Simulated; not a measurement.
# C4B4Nd2, PBE: a self-consistent calculation at fixed positions

Program: an electronic-structure code (development build), plane waves with its own PAW datasets. The cell is strained, with displaced atoms. It was generated, and needn't be a real material.

## Input

Lengths are in Å, energies in eV and positions fractional. Keys for the starting density, mixing and convergence are left out.

```yaml
crystal:
  lattice:
    - [5.407213, 0.029626, 0.010227]
    - [0.029626, 5.337716, -0.083962]
    - [0.007156, -0.058754, 3.866569]
  atoms:
    - { symbol: C, position: [0.172292, 0.670501, 0.481998] }
    - { symbol: C, position: [0.326002, 0.166399, 0.510777] }
    - { symbol: C, position: [0.832046, 0.350661, 0.510257] }
    - { symbol: C, position: [0.658058, 0.846676, 0.481678] }
    - { symbol: B, position: [0.366805, 0.846414, 0.509273] }
    - { symbol: B, position: [0.126237, 0.349518, 0.466114] }
    - { symbol: B, position: [0.647371, 0.133265, 0.509685] }
    - { symbol: B, position: [0.8694, 0.641127, 0.516215] }
    - { symbol: Nd, position: [0.008857, 0.015499, 0.010183] }
    - { symbol: Nd, position: [0.511189, 0.502565, 0.005758] }
kpoints:
  mp_grid: { grid: [4, 4, 5], shift: [0.5, 0.5, 0.5] }
magnetization:
  spin_polarized: false
scf:
  occupations: { method: fermi_dirac }
  lower_state_search: "off"
hamiltonian:
  pseudopotentials: { kind: paw }
  xc: pbe
basis:
  ecutwfc: 420
```

## Result

- Free energy: -16289.8887 eV per cell, -1628.9889 eV per atom (its zero depends on the PAW datasets)
- Energy extrapolated to zero smearing: -16289.3642 eV per cell
- Valence electrons: 56
- k-points at the start of the run: 40
- Spin: not polarised

Electrons near each atom are the smooth valence density's integral over a sphere (radii in Å: C 1.06, B 1.15, Nd 1.40). The spheres may overlap, only waves up to 11 Å⁻¹ are summed, and the values aren't ionic charges.

| Atom | Electrons |
|---|---|
| C 1 | 4.26 |
| C 2 | 4.17 |
| C 3 | 4.32 |
| C 4 | 4.31 |
| B 5 | 3.89 |
| B 6 | 3.78 |
| B 7 | 3.69 |
| B 8 | 3.67 |
| Nd 9 | 11.62 |
| Nd 10 | 11.59 |

Long-wave Fourier components of the smooth valence density, as its integral over the cell times exp(-iG·r), in electrons:

| h k l | d, Å | Re | Im |
|---|---|---|---|
| 1 0 0 | 5.407 | 0.12 | 0.10 |
| 0 1 0 | 5.336 | 0.02 | -0.68 |
| 0 0 1 | 3.865 | -2.13 | -1.15 |
| 1 1 0 | 3.819 | 10.9 | -2.47 |
| 1 -1 0 | 3.777 | 10.6 | 0.23 |
| 0 1 -1 | 3.177 | -0.46 | -0.69 |
| 1 0 1 | 3.150 | -0.38 | -0.24 |
| 1 0 -1 | 3.138 | 0.33 | 0.57 |
| 0 1 1 | 3.085 | 0.25 | -0.73 |
| 1 1 -1 | 2.743 | 15.3 | -0.64 |
| 1 -1 1 | 2.735 | 16.6 | -0.93 |
| 2 0 0 | 2.704 | 6.07 | -1.56 |
| 1 1 1 | 2.691 | 15.3 | -1.40 |
| 1 -1 -1 | 2.669 | 14.5 | 0.36 |

This state isn't known to be the ground state.
